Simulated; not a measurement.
# Sc, a composed functional: a self-consistent calculation at fixed positions

Program: an electronic-structure code (development build), plane waves with its own PAW datasets. The system is an isolated atom, molecule or cluster in a periodic box.

## Input

Lengths are in Å, energies in eV and positions fractional. Keys for the starting density, mixing and convergence are left out.

```yaml
crystal:
  lattice:
    - [8.401018, 0.0, 0.0]
    - [0.0, 8.401018, 0.0]
    - [0.0, 0.0, 8.401018]
  atoms:
    - { symbol: Sc, position: [0.5, 0.5, 0.5], spin: 1.0 }
kpoints:
  mp_grid: { grid: [1, 1, 1], shift: [0, 0, 0] }
magnetization:
  spin_polarized: true
scf:
  occupations: { method: fermi_dirac, width: 0.0432 }
hamiltonian:
  pseudopotentials: { kind: paw }
  xc: { exchange: pbe, correlation: pbe, exx: { coeff: 0.245 } }
basis:
  ecutwfc: 420
```

## Result

- Free energy: -2132.7001 eV per cell, -2132.7001 eV per atom (its zero depends on the PAW datasets)
- Energy extrapolated to zero smearing: -2132.7001 eV per cell
- Valence electrons: 11
- k-points at the start of the run: 1
- Spin: collinear
- Total spin moment of the cell: about 1.0 μB

Electrons near each atom are the smooth valence density's integral over a sphere (radii in Å: Sc 1.40). The spheres may overlap, only waves up to 11 Å⁻¹ are summed, and the values aren't ionic charges. The spin moments are the program's own, from other spheres that don't overlap.

| Atom | Electrons | Spin moment, μB |
|---|---|---|
| Sc 1 | 9.20 | 1.00 |

Long-wave Fourier components of the smooth valence density, as its integral over the cell times exp(-iG·r), in electrons:

| h k l | d, Å | Re | Im |
|---|---|---|---|
| 0 0 1 | 8.401 | -9.85 | 0.00 |
| 0 1 0 | 8.401 | -9.85 | 0.00 |
| 1 0 0 | 8.401 | -9.87 | 0.00 |
| 0 1 1 | 5.940 | 8.98 | 0.00 |
| 0 1 -1 | 5.940 | 8.98 | 0.00 |
| 1 0 1 | 5.940 | 9.01 | 0.00 |
| 1 0 -1 | 5.940 | 9.01 | 0.00 |
| 1 1 0 | 5.940 | 9.01 | 0.00 |
| 1 -1 0 | 5.940 | 9.01 | 0.00 |
| 1 1 1 | 4.850 | -8.32 | 0.00 |
| 1 1 -1 | 4.850 | -8.32 | 0.00 |
| 1 -1 1 | 4.850 | -8.32 | 0.00 |
| 1 -1 -1 | 4.850 | -8.32 | 0.00 |
| 0 0 2 | 4.200 | 7.79 | 0.00 |

This state isn't known to be the ground state.
